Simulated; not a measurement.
# GeAuLa, PBE: a self-consistent calculation at fixed positions

Program: an electronic-structure code (development build), plane waves with its own PAW datasets. The cell is a known structure type with other elements put in, at an estimated volume. It was generated, and needn't be a real material.

## Input

Lengths are in Å, energies in eV and positions fractional. Keys for the starting density, mixing and convergence are left out.

```yaml
crystal:
  lattice:
    - [0.0, 3.322838, 3.322838]
    - [3.322838, 0.0, 3.322838]
    - [3.322838, 3.322838, 0.0]
  atoms:
    - { symbol: Ge, position: [0.0, 0.0, 0.0] }
    - { symbol: Au, position: [0.25, 0.25, 0.25] }
    - { symbol: La, position: [0.5, 0.5, 0.5] }
kpoints:
  mp_grid: { grid: [5, 5, 5], shift: [0.0, 0.0, 0.0] }
magnetization:
  spin_polarized: false
scf:
  occupations: { method: fermi_dirac, width: 0.0101 }
  lower_state_search: "off"
hamiltonian:
  pseudopotentials: { kind: paw }
  xc: pbe
basis:
  ecutwfc: 420
```

## Result

- Free energy: -23696.4371 eV per cell, -7898.8124 eV per atom (its zero depends on the PAW datasets)
- Energy extrapolated to zero smearing: -23696.4369 eV per cell
- Valence electrons: 44
- k-points at the start of the run: 10
- Spin: not polarised

Electrons near each atom are the smooth valence density's integral over a sphere (radii in Å: Ge 1.40, Au 1.40, La 1.40). The spheres may overlap, only waves up to 11 Å⁻¹ are summed, and the values aren't ionic charges.

| Atom | Electrons |
|---|---|
| Ge 1 | 12.82 |
| Au 2 | 17.99 |
| La 3 | 8.28 |

Long-wave Fourier components of the smooth valence density, as the integral over the cell of the density times exp(-iG·r), in electrons:

| h k l | d, Å | Re | Im |
|---|---|---|---|
| 0 0 1 | 3.837 | 5.26 | -14.0 |
| 0 1 0 | 3.837 | 5.26 | -14.0 |
| 1 0 0 | 3.837 | 5.26 | -14.0 |
| 1 1 1 | 3.837 | 5.26 | 14.0 |
| 0 1 1 | 3.323 | 2.23 | 0.00 |
| 1 0 1 | 3.323 | 2.23 | 0.00 |
| 1 1 0 | 3.323 | 2.23 | 0.00 |
| 0 1 -1 | 2.350 | 19.5 | 0.00 |
| 1 0 -1 | 2.350 | 19.5 | 0.00 |
| 1 1 2 | 2.350 | 19.5 | 0.00 |
| 1 2 1 | 2.350 | 19.5 | 0.00 |
| 1 -1 0 | 2.350 | 19.5 | 0.00 |
| 2 1 1 | 2.350 | 19.5 | 0.00 |
| 0 1 2 | 2.004 | 5.84 | 6.95 |

This state isn't known to be the ground state.
